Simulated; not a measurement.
# Au3Lu3NaWO3, r2SCAN: a self-consistent calculation at fixed positions

Program: an electronic-structure code (development build), plane waves with its own PAW datasets. The cell is a stack of two films. It was generated, and needn't be a real material.

## Input

Lengths are in Å, energies in eV and positions fractional. Keys for the starting density, mixing and convergence are left out.

```yaml
crystal:
  lattice:
    - [3.834157, -0.00617, -0.021462]
    - [0.00617, -3.788808, 0.024879]
    - [-0.084616, -0.098087, 15.056721]
  atoms:
    - { symbol: Au, position: [0.064059, 0.407646, 0.049304] }
    - { symbol: Au, position: [0.04188, 0.373851, 0.274252] }
    - { symbol: Au, position: [0.049483, 0.436751, 0.481953] }
    - { symbol: Lu, position: [0.576345, 0.946601, 0.162243] }
    - { symbol: Lu, position: [0.550819, 0.885333, 0.384199] }
    - { symbol: Lu, position: [0.53552, 0.923506, 0.602467] }
    - { symbol: Na, position: [0.147968, 0.710165, 0.908759] }
    - { symbol: W, position: [0.691953, 0.216876, 0.755002] }
    - { symbol: O, position: [0.177461, 0.217327, 0.75273] }
    - { symbol: O, position: [0.674346, 0.248208, 0.905911] }
    - { symbol: O, position: [0.66635, 0.715162, 0.756297] }
kpoints:
  mp_grid: { grid: [5, 5, 2], shift: [0.5, 0.5, 0.5] }
magnetization:
  spin_polarized: false
scf:
  occupations: { method: gaussian, width: 0.0348 }
  lower_state_search: "off"
hamiltonian:
  pseudopotentials: { kind: paw }
  xc: r2scan
basis:
  ecutwfc: 500
```

## Result

- Free energy: -97316.3570 eV per cell, -8846.9415 eV per atom (its zero depends on the PAW datasets)
- Energy extrapolated to zero smearing: -97316.3543 eV per cell
- Valence electrons: 173
- k-points at the start of the run: 25
- Spin: not polarised

Electrons near each atom are the smooth valence density's integral over a sphere (radii in Å: Au 1.40, Lu 1.40, Na 1.40, W 1.40, O 0.95). The spheres may overlap, only waves up to 11 Å⁻¹ are summed, and the values aren't ionic charges.

| Atom | Electrons |
|---|---|
| Au 1 | 17.78 |
| Au 2 | 17.87 |
| Au 3 | 17.88 |
| Lu 4 | 22.66 |
| Lu 5 | 22.77 |
| Lu 6 | 22.88 |
| Na 7 | 8.37 |
| W 8 | 13.26 |
| O 9 | 5.82 |
| O 10 | 5.48 |
| O 11 | 5.87 |

Long-wave Fourier components of the smooth valence density, as its integral over the cell times exp(-iG·r), in electrons:

| h k l | d, Å | Re | Im |
|---|---|---|---|
| 0 0 1 | 15.055 | -15.5 | -15.1 |
| 0 0 2 | 7.527 | -4.78 | -6.30 |
| 0 0 3 | 5.018 | -4.11 | -11.1 |
| 1 0 0 | 3.834 | -16.2 | 13.0 |
| 0 1 0 | 3.788 | 15.4 | -2.08 |
| 0 0 4 | 3.764 | -7.56 | 1.47 |
| 1 0 -1 | 3.725 | 22.5 | 1.25 |
| 1 0 1 | 3.705 | 13.9 | -10.2 |
| 0 1 1 | 3.686 | -9.53 | -11.4 |
| 0 1 -1 | 3.663 | -16.6 | -12.6 |
| 1 0 -2 | 3.432 | 9.09 | -30.6 |
| 0 1 2 | 3.402 | -16.1 | -9.57 |
| 1 0 2 | 3.401 | 19.3 | 0.42 |
| 0 1 -2 | 3.366 | -15.5 | 25.9 |

This state isn't known to be the ground state.
